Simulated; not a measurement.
# SbAg2I3, BLYP: a self-consistent calculation at fixed positions

Program: an electronic-structure code (development build), plane waves with its own PAW datasets. The cell is a crystal's, with a point defect. It was generated, and needn't be a real material.

## Input

Lengths are in Å, energies in eV and positions fractional. Keys for the starting density, mixing and convergence are left out.

```yaml
crystal:
  lattice:
    - [0.016875, 6.353272, 0.051282]
    - [6.417703, 0.016875, -0.055128]
    - [3.272413, 3.133796, -6.475628]
  atoms:
    - { symbol: Sb, position: [0.948827, 0.031178, 0.996776] }
    - { symbol: Ag, position: [0.492994, 0.486813, 0.011605] }
    - { symbol: I, position: [0.643819, 0.155228, 0.233411] }
    - { symbol: I, position: [0.869938, 0.892231, 0.737974] }
    - { symbol: I, position: [0.218564, 0.664563, 0.193515] }
    - { symbol: Ag, position: [0.761773, 0.220748, 0.518196] }
kpoints:
  mp_grid: { grid: [3, 3, 3], shift: [0.5, 0.0, 0.0] }
magnetization:
  spin_polarized: false
scf:
  occupations: { method: fermi_dirac }
  lower_state_search: "off"
hamiltonian:
  pseudopotentials: { kind: paw }
  xc: blyp
basis:
  ecutwfc: 420
```

## Result

- Free energy: -44301.7495 eV per cell, -7383.6249 eV per atom (its zero depends on the PAW datasets)
- Energy extrapolated to zero smearing: -44301.6969 eV per cell
- Valence electrons: 104
- k-points at the start of the run: 14
- Spin: not polarised

Electrons near each atom are the smooth valence density's integral over a sphere (radii in Å: Sb 1.40, Ag 1.40, I 1.40). The spheres may overlap, only waves up to 11 Å⁻¹ are summed, and the values aren't ionic charges.

| Atom | Electrons |
|---|---|
| Sb 1 | 13.17 |
| Ag 2 | 18.20 |
| I 3 | 15.27 |
| I 4 | 15.25 |
| I 5 | 15.19 |
| Ag 6 | 18.08 |

Long-wave Fourier components of the smooth valence density, as its integral over the cell times exp(-iG·r), in electrons:

| h k l | d, Å | Re | Im |
|---|---|---|---|
| 0 0 1 | 6.472 | 18.7 | -13.0 |
| 0 1 1 | 5.789 | -17.3 | 27.0 |
| 1 0 0 | 5.739 | 0.30 | 27.5 |
| 0 1 0 | 5.710 | 10.6 | -10.7 |
| 1 0 1 | 5.667 | -21.1 | -0.19 |
| 1 1 1 | 4.527 | 22.7 | -6.28 |
| 1 -1 0 | 4.502 | -2.03 | 14.5 |
| 1 -1 -1 | 3.737 | 30.7 | -29.6 |
| 1 1 2 | 3.711 | 37.2 | -35.7 |
| 1 1 0 | 3.708 | 51.8 | 35.6 |
| 1 -1 1 | 3.656 | 31.4 | 33.2 |
| 0 1 2 | 3.610 | -9.81 | -18.9 |
| 1 0 -1 | 3.596 | 5.58 | -29.3 |
| 0 1 -1 | 3.553 | -3.13 | 2.89 |

This state isn't known to be the ground state.
